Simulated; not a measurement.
# Ti2, PBE: a self-consistent calculation at fixed positions

Program: an electronic-structure code (development build), plane waves with its own PAW datasets. The cell is a known structure type with other elements put in, at an estimated volume. It was generated, and needn't be a real material.

## Input

Lengths are in Å, energies in eV and positions fractional. Keys for the starting density, mixing and convergence are left out.

```yaml
crystal:
  lattice:
    - [0.0, 3.291257, 0.0]
    - [3.739191, -1.645629, 0.0]
    - [0.0, 0.0, -15.484801]
  atoms:
    - { symbol: Ti, position: [0.829, 0.658, 0.75] }
    - { symbol: Ti, position: [0.171, 0.342, 0.25] }
kpoints:
  mp_grid: { grid: [6, 5, 2], shift: [0.5, 0.0, 0.0] }
magnetization:
  spin_polarized: false
scf:
  occupations: { method: fermi_dirac }
  lower_state_search: "off"
hamiltonian:
  pseudopotentials: { kind: paw }
  xc: pbe
basis:
  ecutwfc: 420
```

## Result

- Free energy: -4991.6538 eV per cell, -2495.8269 eV per atom (its zero depends on the PAW datasets)
- Energy extrapolated to zero smearing: -4991.4014 eV per cell
- Valence electrons: 24
- k-points at the start of the run: 30
- Spin: not polarised

Electrons near each atom are the smooth valence density's integral over a sphere (radii in Å: Ti 1.40). The spheres may overlap, only waves up to 11 Å⁻¹ are summed, and the values aren't ionic charges.

| Atom | Electrons |
|---|---|
| Ti 1 | 10.32 |
| Ti 2 | 10.32 |

Long-wave Fourier components of the smooth valence density, as its integral over the cell times exp(-iG·r), in electrons:

| h k l | d, Å | Re | Im |
|---|---|---|---|
| 0 0 2 | 7.742 | -21.8 | 0.00 |
| 0 0 4 | 3.871 | 17.5 | 0.00 |
| 0 1 0 | 3.739 | -8.98 | 0.00 |
| 0 1 1 | 3.635 | -13.6 | 0.00 |
| 0 1 -1 | 3.635 | 13.6 | 0.00 |
| 0 1 2 | 3.367 | 8.54 | 0.00 |
| 0 1 -2 | 3.367 | 8.54 | 0.00 |
| 0 1 3 | 3.028 | 12.3 | 0.00 |
| 0 1 -3 | 3.028 | -12.3 | 0.00 |
| 1 0 0 | 3.012 | 6.66 | 0.00 |
| 1 -1 0 | 3.012 | 6.66 | 0.00 |
| 1 0 1 | 2.957 | -12.2 | 0.00 |
| 1 0 -1 | 2.957 | 12.2 | 0.00 |
| 1 -1 1 | 2.957 | 12.2 | 0.00 |

This state isn't known to be the ground state.
